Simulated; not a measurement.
# Sr8O6Ta, r2SCAN: a self-consistent calculation at fixed positions

Program: an electronic-structure code (development build), plane waves with its own PAW datasets. The system is an isolated atom, molecule or cluster in a periodic box.

## Input

Lengths are in Å, energies in eV and positions fractional. Keys for the starting density, mixing and convergence are left out.

```yaml
crystal:
  lattice:
    - [15.712265, 0.0, 0.0]
    - [0.0, 15.95246, 0.0]
    - [0.0, 0.0, 14.831116]
  atoms:
    - { symbol: Sr, position: [0.373382388, 0.521787233, 0.318941051] }
    - { symbol: Sr, position: [0.301054731, 0.439131492, 0.563785237] }
    - { symbol: Sr, position: [0.508964649, 0.296521777, 0.566333939] }
    - { symbol: Sr, position: [0.573344999, 0.377149835, 0.327437751] }
    - { symbol: O, position: [0.604783861, 0.427860731, 0.500074788] }
    - { symbol: O, position: [0.538922926, 0.54887021, 0.384771891] }
    - { symbol: Sr, position: [0.428783256, 0.621396598, 0.672402802] }
    - { symbol: Sr, position: [0.492556037, 0.703478223, 0.429964884] }
    - { symbol: Ta, position: [0.500418222, 0.500679196, 0.499264233] }
    - { symbol: O, position: [0.399168341, 0.572950588, 0.493816598] }
    - { symbol: O, position: [0.443547533, 0.406081422, 0.435086401] }
    - { symbol: O, position: [0.55482116, 0.585128343, 0.55764267] }
    - { symbol: O, position: [0.45637741, 0.456434992, 0.614182738] }
    - { symbol: Sr, position: [0.698945269, 0.561846404, 0.43942357] }
    - { symbol: Sr, position: [0.634666068, 0.481464502, 0.681058949] }
kpoints:
  mp_grid: { grid: [1, 1, 1], shift: [0.0, 0.0, 0.0] }
magnetization:
  spin_polarized: false
scf:
  occupations: { method: fermi_dirac }
  lower_state_search: "off"
hamiltonian:
  pseudopotentials: { kind: paw }
  xc: r2scan
basis:
  ecutwfc: 500
```

## Result

- Free energy: -41802.2304 eV per cell, -2786.8154 eV per atom (its zero depends on the PAW datasets)
- Energy extrapolated to zero smearing: -41801.9694 eV per cell
- Valence electrons: 129
- k-points at the start of the run: 1
- Spin: not polarised

Electrons near each atom are the smooth valence density's integral over a sphere (radii in Å: Sr 1.40, O 0.95, Ta 1.40). The spheres may overlap, only waves up to 11 Å⁻¹ are summed, and the values aren't ionic charges.

| Atom | Electrons |
|---|---|
| Sr 1 | 7.92 |
| Sr 2 | 7.92 |
| Sr 3 | 7.92 |
| Sr 4 | 7.93 |
| O 5 | 5.69 |
| O 6 | 5.73 |
| Sr 7 | 7.92 |
| Sr 8 | 7.93 |
| Ta 9 | 12.41 |
| O 10 | 5.72 |
| O 11 | 5.70 |
| O 12 | 5.82 |
| O 13 | 5.72 |
| Sr 14 | 7.92 |
| Sr 15 | 7.91 |

Long-wave Fourier components of the smooth valence density, as its integral over the cell times exp(-iG·r), in electrons:

| h k l | d, Å | Re | Im |
|---|---|---|---|
| 0 1 0 | 15.953 | -101 | 0.20 |
| 1 0 0 | 15.712 | -100 | 0.48 |
| 0 0 1 | 14.831 | -96.3 | -0.57 |
| 1 1 0 | 11.194 | 78.1 | -0.62 |
| 1 -1 0 | 11.194 | 74.6 | -0.15 |
| 0 1 1 | 10.862 | 75.7 | 0.14 |
| 0 1 -1 | 10.862 | 74.3 | -0.26 |
| 1 0 1 | 10.785 | 77.0 | 0.60 |
| 1 0 -1 | 10.785 | 74.0 | -1.27 |
| 1 1 1 | 8.935 | -54.9 | -0.40 |
| 1 1 -1 | 8.935 | -56.6 | 1.07 |
| 1 -1 1 | 8.935 | -58.4 | -0.24 |
| 1 -1 -1 | 8.935 | -58.1 | 0.63 |
| 0 2 0 | 7.976 | 48.8 | -0.58 |

This state isn't known to be the ground state.
